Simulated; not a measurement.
# Li2Ti2O6, PBE: a self-consistent calculation at fixed positions

Program: an electronic-structure code (development build), plane waves with its own PAW datasets. The cell is a known structure type with other elements put in, at an estimated volume. It was generated, and needn't be a real material.

## Input

Lengths are in Å, energies in eV and positions fractional. Keys for the starting density, mixing and convergence are left out.

```yaml
crystal:
  lattice:
    - [0.0, 5.12545194, 0.0]
    - [5.12545194, 0.0, 0.0]
    - [2.56272648, 2.56272648, -3.62745186]
  atoms:
    - { symbol: Li, position: [0.75, 0.25, 0.5], spin: 0.0 }
    - { symbol: Li, position: [0.25, 0.75, 0.5], spin: 0.0 }
    - { symbol: Ti, position: [0.0, 0.0, 0.0], spin: 1.0 }
    - { symbol: Ti, position: [0.5, 0.5, 0.0], spin: 1.0 }
    - { symbol: O, position: [0.25, 0.25, 0.5], spin: 0.0 }
    - { symbol: O, position: [0.75, 0.75, 0.5], spin: 0.0 }
    - { symbol: O, position: [0.7284, 0.2284, 0.0], spin: 0.0 }
    - { symbol: O, position: [0.2284, 0.2716, 0.0], spin: 0.0 }
    - { symbol: O, position: [0.2716, 0.7716, 0.0], spin: 0.0 }
    - { symbol: O, position: [0.7716, 0.7284, 0.0], spin: 0.0 }
kpoints:
  mp_grid: { grid: [4, 4, 5], shift: [0.5, 0.5, 0.0] }
magnetization:
  spin_polarized: true
scf:
  occupations: { method: fermi_dirac }
hamiltonian:
  pseudopotentials: { kind: paw }
  xc: pbe
basis:
  ecutwfc: 420
```

## Result

- Free energy: -8818.2410 eV per cell, -881.8241 eV per atom (its zero depends on the PAW datasets)
- Energy extrapolated to zero smearing: -8818.1561 eV per cell
- Valence electrons: 66
- k-points at the start of the run: 26
- Spin: collinear, with every site's spin moment under 0.01 μB

Electrons near each atom are the smooth valence density's integral over a sphere (radii in Å: Li 1.40, Ti 1.40, O 0.95). The spheres may overlap, only waves up to 11 Å⁻¹ are summed, and the values aren't ionic charges.

| Atom | Electrons |
|---|---|
| Li 1 | 2.47 |
| Li 2 | 2.47 |
| Ti 3 | 13.69 |
| Ti 4 | 13.69 |
| O 5 | 5.77 |
| O 6 | 5.77 |
| O 7 | 5.76 |
| O 8 | 5.76 |
| O 9 | 5.76 |
| O 10 | 5.76 |

Long-wave Fourier components of the smooth valence density, as its integral over the cell times exp(-iG·r), in electrons:

| h k l | d, Å | Re | Im |
|---|---|---|---|
| 0 0 1 | 3.627 | 22.4 | 0.00 |
| 1 1 1 | 3.624 | 22.0 | 0.00 |
| 1 -1 0 | 3.624 | 22.0 | 0.00 |
| 1 1 0 | 2.564 | 7.70 | 0.00 |
| 1 1 2 | 2.564 | 7.70 | 0.00 |
| 1 -1 1 | 2.564 | 7.70 | 0.00 |
| 1 -1 -1 | 2.564 | 7.70 | 0.00 |
| 0 2 1 | 2.563 | 8.58 | 0.00 |
| 2 0 1 | 2.563 | 8.58 | 0.00 |
| 1 2 2 | 2.186 | 3.61 | 0.00 |
| 1 -2 0 | 2.186 | -3.61 | 0.00 |
| 2 1 2 | 2.186 | -3.61 | 0.00 |
| 2 -1 0 | 2.186 | 3.61 | 0.00 |
| 1 2 1 | 2.186 | 3.61 | 0.00 |

This state isn't known to be the ground state.
